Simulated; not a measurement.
# NbS2, PBEsol: a self-consistent calculation at fixed positions

Program: an electronic-structure code (development build), plane waves with its own PAW datasets. The cell is a known structure type with other elements put in, at an estimated volume. It was generated, and needn't be a real material.

## Input

Lengths are in Å, energies in eV and positions fractional. Keys for the starting density, mixing and convergence are left out.

```yaml
crystal:
  lattice:
    - [3.301375, 0.0, 0.0]
    - [-1.650688, 2.859077, 0.0]
    - [-1.650688, 0.953026, 6.022216]
  atoms:
    - { symbol: Nb, position: [0.3333, 0.6667, 0.0] }
    - { symbol: S, position: [0.5763, 0.4237, 0.729] }
    - { symbol: S, position: [0.7547, 0.2453, 0.264] }
kpoints:
  mp_grid: { grid: [6, 6, 3], shift: [0.5, 0.5, 0.5] }
magnetization:
  spin_polarized: false
scf:
  occupations: { method: gaussian, width: 0.1586 }
  lower_state_search: "off"
hamiltonian:
  pseudopotentials: { kind: paw }
  xc: pbesol
basis:
  ecutwfc: 420
```

## Result

- Free energy: -6268.5576 eV per cell, -2089.5192 eV per atom (its zero depends on the PAW datasets)
- Energy extrapolated to zero smearing: -6268.5410 eV per cell
- Valence electrons: 25
- k-points at the start of the run: 33
- Spin: not polarised

Electrons near each atom are the smooth valence density's integral over a sphere (radii in Å: Nb 1.40, S 1.32). The spheres may overlap, only waves up to 11 Å⁻¹ are summed, and the values aren't ionic charges.

| Atom | Electrons |
|---|---|
| Nb 1 | 11.45 |
| S 2 | 5.35 |
| S 3 | 5.39 |

Long-wave Fourier components of the smooth valence density, as its integral over the cell times exp(-iG·r), in electrons:

| h k l | d, Å | Re | Im |
|---|---|---|---|
| 0 0 1 | 6.022 | 9.67 | -0.02 |
| 0 0 2 | 3.011 | 1.63 | -0.23 |
| 0 1 0 | 2.824 | -5.16 | 2.02 |
| 1 0 0 | 2.824 | -5.16 | -2.02 |
| 1 -1 -1 | 2.824 | -5.16 | 2.02 |
| 0 1 1 | 2.726 | -3.95 | 3.52 |
| 1 0 -1 | 2.726 | -3.95 | -3.52 |
| 1 -1 0 | 2.726 | -3.95 | 3.52 |
| 0 1 -1 | 2.416 | -1.53 | 6.03 |
| 1 0 1 | 2.416 | -1.53 | -6.03 |
| 1 -1 -2 | 2.416 | -1.54 | 6.03 |
| 0 1 2 | 2.242 | -1.17 | 6.00 |
| 1 0 -2 | 2.242 | -1.17 | -6.00 |
| 1 -1 1 | 2.242 | -1.18 | 6.00 |

This state isn't known to be the ground state.
